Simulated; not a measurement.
# BaHSbGa, a composed functional: a self-consistent calculation at fixed positions

Program: an electronic-structure code (development build), plane waves with its own PAW datasets. The cell is a known structure type with other elements put in, then strained and with its atoms displaced. It was generated, and needn't be a real material.

## Input

Lengths are in Å, energies in eV and positions fractional. Keys for the starting density, mixing and convergence are left out.

```yaml
crystal:
  lattice:
    - [4.674453, 0.047363, 0.076235]
    - [-2.296209, 4.106954, -0.040026]
    - [0.093405, -0.0027, 5.570917]
  atoms:
    - { symbol: Ba, position: [0.969311, 0.979196, 0.994694] }
    - { symbol: H, position: [0.659219, 0.323061, 0.888437] }
    - { symbol: Sb, position: [0.324944, 0.66078, 0.456822] }
    - { symbol: Ga, position: [0.671065, 0.343307, 0.541233] }
kpoints:
  mp_grid: { grid: [5, 4, 3], shift: [0.0, 0.5, 0.0] }
magnetization:
  spin_polarized: false
scf:
  occupations: { method: methfessel_paxton, width: 0.0641 }
  lower_state_search: "off"
hamiltonian:
  pseudopotentials: { kind: paw }
  xc: { exchange: r2scan, correlation: pbe }
basis:
  ecutwfc: 500
```

## Result

- Free energy: -16270.6440 eV per cell, -4067.6610 eV per atom (its zero depends on the PAW datasets)
- Energy extrapolated to zero smearing: -16270.6441 eV per cell
- Valence electrons: 39
- k-points at the start of the run: 30
- Spin: not polarised

Electrons near each atom are the smooth valence density's integral over a sphere (radii in Å: Ba 1.40, H 0.66, Sb 1.40, Ga 1.40). The spheres may overlap, only waves up to 11 Å⁻¹ are summed, and the values aren't ionic charges.

| Atom | Electrons |
|---|---|
| Ba 1 | 7.32 |
| H 2 | 0.63 |
| Sb 3 | 13.14 |
| Ga 4 | 11.93 |

Long-wave Fourier components of the smooth valence density, as its integral over the cell times exp(-iG·r), in electrons:

| h k l | d, Å | Re | Im |
|---|---|---|---|
| 0 0 1 | 5.569 | -15.7 | 0.35 |
| 0 1 0 | 4.130 | -6.88 | 0.58 |
| 1 0 0 | 4.102 | -5.30 | 1.10 |
| 1 -1 0 | 4.032 | -5.86 | -0.18 |
| 1 0 1 | 3.348 | 7.35 | 1.36 |
| 0 1 -1 | 3.320 | 9.09 | -0.15 |
| 0 1 1 | 3.315 | 18.3 | -0.26 |
| 1 -1 1 | 3.312 | 17.6 | -0.03 |
| 1 0 -1 | 3.259 | 16.8 | 1.47 |
| 1 -1 -1 | 3.221 | 7.72 | -0.09 |
| 0 0 2 | 2.784 | 17.6 | 0.85 |
| 1 1 0 | 2.393 | 17.5 | 0.63 |
| 1 -2 0 | 2.352 | 17.2 | 0.43 |
| 2 -1 0 | 2.336 | 17.1 | 1.01 |

This state isn't known to be the ground state.
